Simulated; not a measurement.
# B2O6Li2Cd2, a composed functional: a self-consistent calculation at fixed positions

Program: an electronic-structure code (development build), plane waves with its own PAW datasets. The cell is a known structure type with other elements put in, at an estimated volume, with no exact symmetry. It was generated, and needn't be a real material.

## Input

Lengths are in Å, energies in eV and positions fractional. Keys for the starting density, mixing and convergence are left out.

```yaml
crystal:
  lattice:
    - [1.95980291, 4.01363169, 2.61610149]
    - [6.03142085, 0.00464826, -0.00747149]
    - [-0.02604536, 0.12973174, -5.23813581]
  atoms:
    - { symbol: B, position: [0.181102, 0.691655, 0.936102] }
    - { symbol: B, position: [0.828292, 0.280174, 0.074664] }
    - { symbol: O, position: [0.364293, 0.835657, 0.842429] }
    - { symbol: O, position: [0.646637, 0.160032, 0.133338] }
    - { symbol: O, position: [0.246598, 0.684924, 0.196624] }
    - { symbol: O, position: [0.731242, 0.289568, 0.777192] }
    - { symbol: Li, position: [0.410708, 0.345895, 0.346506] }
    - { symbol: Li, position: [0.584418, 0.648453, 0.666209] }
    - { symbol: Cd, position: [0.108836, 0.277227, 0.716438] }
    - { symbol: Cd, position: [0.827926, 0.755348, 0.240405] }
    - { symbol: O, position: [0.106375, 0.299408, 0.334638] }
    - { symbol: O, position: [0.973462, 0.682935, 0.718557] }
kpoints:
  mp_grid: { grid: [5, 4, 4], shift: [0.0, 0.0, 0.0] }
magnetization:
  spin_polarized: false
scf:
  occupations: { method: tetrahedron }
  lower_state_search: "off"
hamiltonian:
  pseudopotentials: { kind: paw }
  xc: { exchange: { pbe: 0.8, rpbe: 0.2 }, correlation: lyp }
basis:
  ecutwfc: 420
```

## Result

- Free energy: -20643.3484 eV per cell, -1720.2790 eV per atom (its zero depends on the PAW datasets)
- Valence electrons: 88
- k-points at the start of the run: 42
- Spin: not polarised

Electrons near each atom are the smooth valence density's integral over a sphere (radii in Å: B 1.15, O 0.95, Li 1.40, Cd 1.40). The spheres may overlap, only waves up to 11 Å⁻¹ are summed, and the values aren't ionic charges.

| Atom | Electrons |
|---|---|
| B 1 | 6.47 |
| B 2 | 4.50 |
| O 3 | 5.68 |
| O 4 | 5.76 |
| O 5 | 6.04 |
| O 6 | 5.88 |
| Li 7 | 4.47 |
| Li 8 | 3.69 |
| Cd 9 | 18.96 |
| Cd 10 | 18.83 |
| O 11 | 5.87 |
| O 12 | 6.14 |

Long-wave Fourier components of the smooth valence density, as its integral over the cell times exp(-iG·r), in electrons:

| h k l | d, Å | Re | Im |
|---|---|---|---|
| 0 1 0 | 5.441 | -8.00 | -0.30 |
| 0 0 1 | 4.457 | 3.98 | 1.04 |
| 1 0 -1 | 4.358 | -22.2 | -0.46 |
| 1 1 0 | 4.262 | -16.8 | 0.57 |
| 1 0 0 | 4.076 | 19.5 | 1.58 |
| 0 1 1 | 3.903 | 24.4 | 2.98 |
| 1 1 -1 | 3.893 | -13.3 | 0.92 |
| 0 1 -1 | 3.122 | -13.3 | 8.27 |
| 1 -1 -1 | 3.058 | -4.70 | 5.31 |
| 1 2 0 | 2.918 | -12.6 | -0.79 |
| 1 -1 0 | 2.743 | 2.78 | 5.98 |
| 0 2 0 | 2.720 | -44.0 | 2.75 |
| 1 1 1 | 2.628 | 27.5 | 6.23 |
| 1 0 -2 | 2.619 | -21.8 | 0.65 |

This state isn't known to be the ground state.
